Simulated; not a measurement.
# Hf2Br2Te8, r2SCAN: a self-consistent calculation at fixed positions

Program: an electronic-structure code (development build), plane waves with its own PAW datasets. The cell is a known structure type with other elements put in, then strained and with its atoms displaced. It was generated, and needn't be a real material.

## Input

Lengths are in Å, energies in eV and positions fractional. Keys for the starting density, mixing and convergence are left out.

```yaml
crystal:
  lattice:
    - [4.005774, 0.024437, 0.069909]
    - [1.953906, -8.190771, -0.089564]
    - [-0.192767, -0.171298, -11.6728]
  atoms:
    - { symbol: Hf, position: [0.663351, 0.714847, 0.777113] }
    - { symbol: Hf, position: [0.330572, 0.311735, 0.268228] }
    - { symbol: Br, position: [0.191513, 0.570033, 0.459669] }
    - { symbol: Br, position: [0.740677, 0.479874, 0.959954] }
    - { symbol: Te, position: [0.987182, 0.94573, 0.743022] }
    - { symbol: Te, position: [0.952978, 0.029559, 0.246791] }
    - { symbol: Te, position: [0.068435, 0.79026, 0.953266] }
    - { symbol: Te, position: [0.966071, 0.184597, 0.447614] }
    - { symbol: Te, position: [0.267205, 0.44976, 0.698716] }
    - { symbol: Te, position: [0.772223, 0.574363, 0.19383] }
    - { symbol: Te, position: [0.386616, 0.234714, 0.995333] }
    - { symbol: Te, position: [0.588226, 0.766495, 0.516007] }
kpoints:
  mp_grid: { grid: [5, 3, 2], shift: [0.0, 0.0, 0.5] }
magnetization:
  spin_polarized: false
scf:
  occupations: { method: fermi_dirac }
  lower_state_search: "off"
hamiltonian:
  pseudopotentials: { kind: paw }
  xc: r2scan
basis:
  ecutwfc: 500
```

## Result

- Free energy: -93011.3601 eV per cell, -7750.9467 eV per atom (its zero depends on the PAW datasets)
- Energy extrapolated to zero smearing: -93011.2309 eV per cell
- Valence electrons: 194
- k-points at the start of the run: 15
- Spin: not polarised

Electrons near each atom are the smooth valence density's integral over a sphere (radii in Å: Hf 1.40, Br 1.40, Te 1.40). The spheres may overlap, only waves up to 11 Å⁻¹ are summed, and the values aren't ionic charges.

| Atom | Electrons |
|---|---|
| Hf 1 | 23.95 |
| Hf 2 | 23.68 |
| Br 3 | 6.12 |
| Br 4 | 6.12 |
| Te 5 | 14.23 |
| Te 6 | 14.08 |
| Te 7 | 14.16 |
| Te 8 | 14.10 |
| Te 9 | 14.03 |
| Te 10 | 14.08 |
| Te 11 | 13.93 |
| Te 12 | 14.03 |

Long-wave Fourier components of the smooth valence density, as its integral over the cell times exp(-iG·r), in electrons:

| h k l | d, Å | Re | Im |
|---|---|---|---|
| 0 0 1 | 11.664 | 1.74 | 1.43 |
| 0 1 0 | 8.200 | -12.6 | 8.03 |
| 0 1 1 | 6.803 | -52.7 | 5.42 |
| 0 1 -1 | 6.617 | 46.8 | 2.41 |
| 0 0 2 | 5.832 | -33.8 | 13.3 |
| 0 1 2 | 4.820 | 9.43 | 8.32 |
| 0 1 -2 | 4.688 | 5.65 | -11.3 |
| 0 2 0 | 4.100 | -31.0 | 1.18 |
| 0 2 1 | 3.904 | -12.6 | -0.72 |
| 1 0 0 | 3.900 | 6.91 | 0.36 |
| 0 0 3 | 3.888 | -1.30 | 4.11 |
| 1 1 0 | 3.880 | -14.5 | 7.81 |
| 0 2 -1 | 3.833 | 6.08 | 8.33 |
| 1 0 -1 | 3.744 | 9.53 | 4.64 |

This state isn't known to be the ground state.
